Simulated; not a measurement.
# I2CH2, PBE: a self-consistent calculation at fixed positions

Program: an electronic-structure code (development build), plane waves with its own PAW datasets. The cell matches entry 2100677 of the Crystallography Open Database, at 0.996 times its volume per atom.

## Input

Lengths are in Å, energies in eV and positions fractional. Keys for the starting density, mixing and convergence are left out.

```yaml
crystal:
  lattice:
    - [-3.651536, 0.0, 2.370093]
    - [3.651536, 0.0, 2.370093]
    - [0.0, 6.528304, 2.370093]
  atoms:
    - { symbol: I, position: [0.10695, 0.10695, 0.272] }
    - { symbol: I, position: [0.37895, 0.37895, 0.728] }
    - { symbol: C, position: [0.99625, 0.99625, 0.0] }
    - { symbol: H, position: [0.76067, 0.98633, 0.0] }
    - { symbol: H, position: [0.98633, 0.76067, 0.0] }
kpoints:
  mp_grid: { grid: [5, 5, 3], shift: [0.5, 0.5, 0.0] }
magnetization:
  spin_polarized: false
scf:
  occupations: { method: fermi_dirac, width: 0.014 }
  lower_state_search: "off"
hamiltonian:
  pseudopotentials: { kind: paw }
  xc: pbe
basis:
  ecutwfc: 420
```

## Result

- Free energy: -15307.7749 eV per cell, -3061.5550 eV per atom (its zero depends on the PAW datasets)
- Energy extrapolated to zero smearing: -15307.7749 eV per cell
- Valence electrons: 40
- k-points at the start of the run: 24
- Spin: not polarised

Electrons near each atom are the smooth valence density's integral over a sphere (radii in Å: I 1.40, C 1.06, H 0.66). The spheres may overlap, only waves up to 11 Å⁻¹ are summed, and the values aren't ionic charges.

| Atom | Electrons |
|---|---|
| I 1 | 15.13 |
| I 2 | 15.12 |
| C 3 | 4.37 |
| H 4 | 0.98 |
| H 5 | 0.98 |

Long-wave Fourier components of the smooth valence density, as its integral over the cell times exp(-iG·r), in electrons:

| h k l | d, Å | Re | Im |
|---|---|---|---|
| 0 0 1 | 6.528 | 1.15 | 0.00 |
| 0 1 0 | 3.804 | 4.28 | -14.9 |
| 0 1 1 | 3.804 | 4.28 | -14.9 |
| 1 0 0 | 3.804 | 4.28 | -14.9 |
| 1 0 1 | 3.804 | 4.28 | -14.9 |
| 1 -1 0 | 3.651 | 26.2 | 0.00 |
| 0 0 2 | 3.264 | -17.1 | 0.00 |
| 1 -1 1 | 3.187 | -0.10 | 0.00 |
| 1 -1 -1 | 3.187 | -0.10 | 0.00 |
| 0 1 2 | 2.936 | 2.16 | 17.4 |
| 0 1 -1 | 2.936 | 2.16 | 17.4 |
| 1 0 2 | 2.936 | 2.16 | 17.4 |
| 1 0 -1 | 2.936 | 2.16 | 17.4 |
| 1 -1 2 | 2.434 | -13.8 | 0.00 |

This state isn't known to be the ground state.
